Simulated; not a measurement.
# F8Cs2As2, r2SCAN: a self-consistent calculation at fixed positions

Program: an electronic-structure code (development build), plane waves with its own PAW datasets. The cell is strained, with displaced atoms. It was generated, and needn't be a real material.

## Input

Lengths are in Å, energies in eV and positions fractional. Keys for the starting density, mixing and convergence are left out.

```yaml
crystal:
  lattice:
    - [6.712944, 0.029921, -0.035462]
    - [0.0221, 4.957776, -0.048314]
    - [-3.268506, -0.0925, 8.052533]
  atoms:
    - { symbol: F, position: [0.556178, 0.976489, 0.707502] }
    - { symbol: F, position: [0.478411, 0.430702, 0.302045] }
    - { symbol: Cs, position: [0.114437, 0.795452, 0.789715] }
    - { symbol: Cs, position: [0.885856, 0.233691, 0.208626] }
    - { symbol: F, position: [0.488513, 0.365157, 0.85247] }
    - { symbol: F, position: [0.493743, 0.880056, 0.113896] }
    - { symbol: As, position: [0.563382, 0.267034, 0.688588] }
    - { symbol: As, position: [0.439675, 0.752723, 0.267473] }
    - { symbol: F, position: [0.836613, 0.294134, 0.827348] }
    - { symbol: F, position: [0.153903, 0.802, 0.17941] }
    - { symbol: F, position: [0.2303, 0.303621, 0.577313] }
    - { symbol: F, position: [0.767834, 0.783739, 0.388975] }
kpoints:
  mp_grid: { grid: [3, 4, 3], shift: [0.0, 0.5, 0.5] }
magnetization:
  spin_polarized: false
scf:
  occupations: { method: fermi_dirac }
  lower_state_search: "off"
hamiltonian:
  pseudopotentials: { kind: paw }
  xc: r2scan
basis:
  ecutwfc: 500
```

## Result

- Free energy: -27582.4545 eV per cell, -2298.5379 eV per atom (its zero depends on the PAW datasets)
- Energy extrapolated to zero smearing: -27582.4545 eV per cell
- Valence electrons: 104
- k-points at the start of the run: 18
- Spin: not polarised

Electrons near each atom are the smooth valence density's integral over a sphere (radii in Å: F 0.96, Cs 1.40, As 1.40). The spheres may overlap, only waves up to 11 Å⁻¹ are summed, and the values aren't ionic charges.

| Atom | Electrons |
|---|---|
| F 1 | 7.14 |
| F 2 | 6.86 |
| Cs 3 | 6.68 |
| Cs 4 | 6.69 |
| F 5 | 6.81 |
| F 6 | 6.86 |
| As 7 | 17.07 |
| As 8 | 16.26 |
| F 9 | 6.81 |
| F 10 | 6.78 |
| F 11 | 6.71 |
| F 12 | 6.72 |

Long-wave Fourier components of the smooth valence density, as its integral over the cell times exp(-iG·r), in electrons:

| h k l | d, Å | Re | Im |
|---|---|---|---|
| 0 0 1 | 8.034 | -3.20 | -1.20 |
| 1 0 0 | 6.207 | -31.5 | 1.14 |
| 1 0 -1 | 6.181 | 11.6 | -0.71 |
| 0 1 0 | 4.957 | 1.51 | -2.27 |
| 0 1 -1 | 4.256 | -30.6 | 5.21 |
| 1 0 1 | 4.199 | -3.01 | -1.18 |
| 0 1 1 | 4.183 | 36.6 | 3.22 |
| 1 0 -2 | 4.175 | 29.5 | -6.54 |
| 0 0 2 | 4.017 | -41.0 | -3.63 |
| 1 1 -1 | 3.897 | 36.1 | -4.84 |
| 1 1 0 | 3.875 | 13.3 | 4.02 |
| 1 -1 0 | 3.872 | -9.67 | -0.06 |
| 1 -1 -1 | 3.837 | -37.0 | 3.98 |
| 2 0 -1 | 3.356 | -9.29 | 4.30 |

This state isn't known to be the ground state.
